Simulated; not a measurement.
# Ir2Nb2, PBE: a self-consistent calculation at fixed positions

Program: an electronic-structure code (development build), plane waves with its own PAW datasets. The cell is strained, with displaced atoms. It was generated, and needn't be a real material.

## Input

Lengths are in Å, energies in eV and positions fractional. Keys for the starting density, mixing and convergence are left out.

```yaml
crystal:
  lattice:
    - [4.066802, -0.01821, 0.028396]
    - [-0.01821, 4.110322, 0.000211]
    - [0.027239, 0.000203, 3.989895]
  atoms:
    - { symbol: Ir, position: [0.932275, 0.018116, 0.9828] }
    - { symbol: Nb, position: [0.021329, 0.48053, 0.532541] }
    - { symbol: Nb, position: [0.468225, 0.969246, 0.446424] }
    - { symbol: Ir, position: [0.451906, 0.546927, 0.034763] }
kpoints:
  mp_grid: { grid: [5, 5, 5], shift: [0.0, 0.5, 0.5] }
magnetization:
  spin_polarized: false
scf:
  occupations: { method: fermi_dirac }
  lower_state_search: "off"
hamiltonian:
  pseudopotentials: { kind: paw }
  xc: pbe
basis:
  ecutwfc: 420
```

## Result

- Free energy: -32976.3410 eV per cell, -8244.0852 eV per atom (its zero depends on the PAW datasets)
- Energy extrapolated to zero smearing: -32976.2828 eV per cell
- Valence electrons: 60
- k-points at the start of the run: 63
- Spin: not polarised

Electrons near each atom are the smooth valence density's integral over a sphere (radii in Å: Ir 1.40, Nb 1.40). The spheres may overlap, only waves up to 11 Å⁻¹ are summed, and the values aren't ionic charges.

| Atom | Electrons |
|---|---|
| Ir 1 | 16.07 |
| Nb 2 | 11.50 |
| Nb 3 | 11.64 |
| Ir 4 | 16.19 |

Long-wave Fourier components of the smooth valence density, as its integral over the cell times exp(-iG·r), in electrons:

| h k l | d, Å | Re | Im |
|---|---|---|---|
| 0 1 0 | 4.110 | 0.38 | 2.88 |
| 1 0 0 | 4.066 | -0.45 | -1.54 |
| 0 0 1 | 3.990 | 7.57 | -2.49 |
| 1 -1 0 | 2.904 | 3.36 | 12.1 |
| 1 1 0 | 2.878 | 6.22 | 0.60 |
| 1 0 1 | 2.868 | -1.82 | 9.57 |
| 0 1 1 | 2.863 | 2.09 | 0.81 |
| 0 1 -1 | 2.862 | -0.48 | 1.62 |
| 1 0 -1 | 2.828 | 0.76 | -3.09 |
| 1 -1 1 | 2.359 | 21.8 | 6.67 |
| 1 1 1 | 2.345 | 22.2 | 3.63 |
| 1 -1 -1 | 2.337 | 21.0 | 6.53 |
| 1 1 -1 | 2.323 | 23.6 | 4.26 |
| 0 2 0 | 2.055 | 18.0 | -2.30 |

This state isn't known to be the ground state.
